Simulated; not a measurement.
# Rh12Sc4, PBE: a self-consistent calculation at fixed positions

Program: an electronic-structure code (development build), plane waves with its own PAW datasets. The cell is strained, with displaced atoms. It was generated, and needn't be a real material.

## Input

Lengths are in Å, energies in eV and positions fractional. Keys for the starting density, mixing and convergence are left out.

```yaml
crystal:
  lattice:
    - [3.91672, -0.022634, -3.891633]
    - [-0.006919, 7.823677, 0.038348]
    - [3.965431, 0.015714, 3.940343]
  atoms:
    - { symbol: Rh, position: [0.26587, 0.245004, 0.736454] }
    - { symbol: Rh, position: [0.238355, 0.763652, 0.76134] }
    - { symbol: Rh, position: [0.719499, 0.244367, 0.240929] }
    - { symbol: Rh, position: [0.757818, 0.74505, 0.255508] }
    - { symbol: Rh, position: [0.981632, 0.011292, 0.512425] }
    - { symbol: Rh, position: [0.006935, 0.500599, 0.491427] }
    - { symbol: Rh, position: [0.512444, 7.2e-05, 0.024712] }
    - { symbol: Rh, position: [0.511095, 0.497296, 0.0108] }
    - { symbol: Rh, position: [0.258393, 0.246966, 0.223938] }
    - { symbol: Rh, position: [0.225437, 0.758644, 0.238778] }
    - { symbol: Rh, position: [0.745151, 0.259272, 0.761513] }
    - { symbol: Rh, position: [0.770925, 0.757583, 0.72665] }
    - { symbol: Sc, position: [0.978804, 0.998147, 0.020925] }
    - { symbol: Sc, position: [0.004696, 0.50288, 0.004465] }
    - { symbol: Sc, position: [0.501263, 0.999809, 0.488522] }
    - { symbol: Sc, position: [0.488273, 0.478972, 0.503163] }
kpoints:
  mp_grid: { grid: [3, 3, 3], shift: [0.5, 0.5, 0.0] }
magnetization:
  spin_polarized: false
scf:
  occupations: { method: fermi_dirac }
  lower_state_search: "off"
hamiltonian:
  pseudopotentials: { kind: paw }
  xc: pbe
basis:
  ecutwfc: 420
```

## Result

- Free energy: -85386.3998 eV per cell, -5336.6500 eV per atom (its zero depends on the PAW datasets)
- Energy extrapolated to zero smearing: -85386.1543 eV per cell
- Valence electrons: 248
- k-points at the start of the run: 14
- Spin: not polarised

Electrons near each atom are the smooth valence density's integral over a sphere (radii in Å: Rh 1.40, Sc 1.40). The spheres may overlap, only waves up to 11 Å⁻¹ are summed, and the values aren't ionic charges.

| Atom | Electrons |
|---|---|
| Rh 1 | 16.35 |
| Rh 2 | 16.29 |
| Rh 3 | 16.49 |
| Rh 4 | 16.39 |
| Rh 5 | 16.37 |
| Rh 6 | 16.31 |
| Rh 7 | 16.44 |
| Rh 8 | 16.35 |
| Rh 9 | 16.42 |
| Rh 10 | 16.36 |
| Rh 11 | 16.37 |
| Rh 12 | 16.34 |
| Sc 13 | 9.99 |
| Sc 14 | 9.88 |
| Sc 15 | 9.95 |
| Sc 16 | 9.91 |

Long-wave Fourier components of the smooth valence density, as the integral over the cell of the density times exp(-iG·r), in electrons:

| h k l | d, Å | Re | Im |
|---|---|---|---|
| 0 1 0 | 7.823 | 2.96 | -2.40 |
| 0 0 1 | 5.590 | 2.28 | -4.89 |
| 1 0 0 | 5.521 | 0.41 | 3.44 |
| 0 1 1 | 4.561 | 0.23 | -1.96 |
| 0 1 -1 | 4.536 | -0.55 | -0.67 |
| 1 -1 0 | 4.529 | 0.14 | -9.73 |
| 1 1 0 | 4.494 | -0.39 | 13.0 |
| 1 0 1 | 3.941 | -20.0 | 2.60 |
| 1 0 -1 | 3.916 | -20.8 | -4.95 |
| 0 2 0 | 3.912 | -20.3 | 3.79 |
| 1 -1 1 | 3.522 | -4.80 | 0.43 |
| 1 1 1 | 3.517 | 6.93 | 2.06 |
| 1 -1 -1 | 3.515 | -3.63 | -4.12 |
| 1 1 -1 | 3.488 | 2.36 | -4.20 |

This state isn't known to be the ground state.
